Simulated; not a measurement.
# Al2HgSe4, r2SCAN: a self-consistent calculation at fixed positions

Program: an electronic-structure code (development build), plane waves with its own PAW datasets. The cell matches entry 1537368 of the Crystallography Open Database, at 1.028 times its volume per atom.

## Input

Lengths are in Å, energies in eV and positions fractional. Keys for the starting density, mixing and convergence are left out.

```yaml
crystal:
  lattice:
    - [0.0, 5.760595, 0.0]
    - [5.760595, 0.0, 0.0]
    - [2.880298, 2.880298, -5.419481]
  atoms:
    - { symbol: Al, position: [0.75, 0.25, 0.5] }
    - { symbol: Hg, position: [0.0, 0.0, 0.0] }
    - { symbol: Se, position: [0.403, 0.413, 0.724] }
    - { symbol: Se, position: [0.587, 0.127, 0.276] }
    - { symbol: Se, position: [0.873, 0.863, 0.724] }
    - { symbol: Se, position: [0.137, 0.597, 0.276] }
    - { symbol: Al, position: [0.5, 0.5, 0.0] }
kpoints:
  mp_grid: { grid: [4, 4, 4], shift: [0.0, 0.0, 0.5] }
magnetization:
  spin_polarized: false
scf:
  occupations: { method: fermi_dirac }
  lower_state_search: "off"
hamiltonian:
  pseudopotentials: { kind: paw }
  xc: r2scan
basis:
  ecutwfc: 500
```

## Result

- Free energy: -36826.9406 eV per cell, -5260.9915 eV per atom (its zero depends on the PAW datasets)
- Energy extrapolated to zero smearing: -36826.9406 eV per cell
- Valence electrons: 90
- k-points at the start of the run: 12
- Spin: not polarised

Electrons near each atom are the smooth valence density's integral over a sphere (radii in Å: Al 1.40, Hg 1.40, Se 1.40). The spheres may overlap, only waves up to 11 Å⁻¹ are summed, and the values aren't ionic charges.

| Atom | Electrons |
|---|---|
| Al 1 | 2.18 |
| Hg 2 | 18.59 |
| Se 3 | 15.18 |
| Se 4 | 15.18 |
| Se 5 | 15.18 |
| Se 6 | 15.18 |
| Al 7 | 2.23 |

Long-wave Fourier components of the smooth valence density, as its integral over the cell times exp(-iG·r), in electrons:

| h k l | d, Å | Re | Im |
|---|---|---|---|
| 0 0 1 | 5.420 | 7.85 | 0.00 |
| 0 1 1 | 5.087 | 10.6 | 0.21 |
| 1 0 1 | 5.087 | 10.6 | -0.21 |
| 0 1 0 | 5.087 | 10.6 | -0.21 |
| 1 0 0 | 5.087 | 10.6 | 0.21 |
| 1 1 1 | 4.073 | 15.9 | 0.00 |
| 1 -1 0 | 4.073 | 15.9 | 0.00 |
| 1 1 2 | 3.256 | 14.4 | -44.6 |
| 1 -1 1 | 3.256 | 14.4 | 44.6 |
| 1 -1 -1 | 3.256 | 14.4 | -44.6 |
| 1 1 0 | 3.256 | 14.4 | 44.6 |
| 0 1 2 | 3.061 | 17.0 | -1.04 |
| 0 1 -1 | 3.061 | 17.0 | 1.04 |
| 1 0 2 | 3.061 | 17.0 | 1.04 |

This state isn't known to be the ground state.
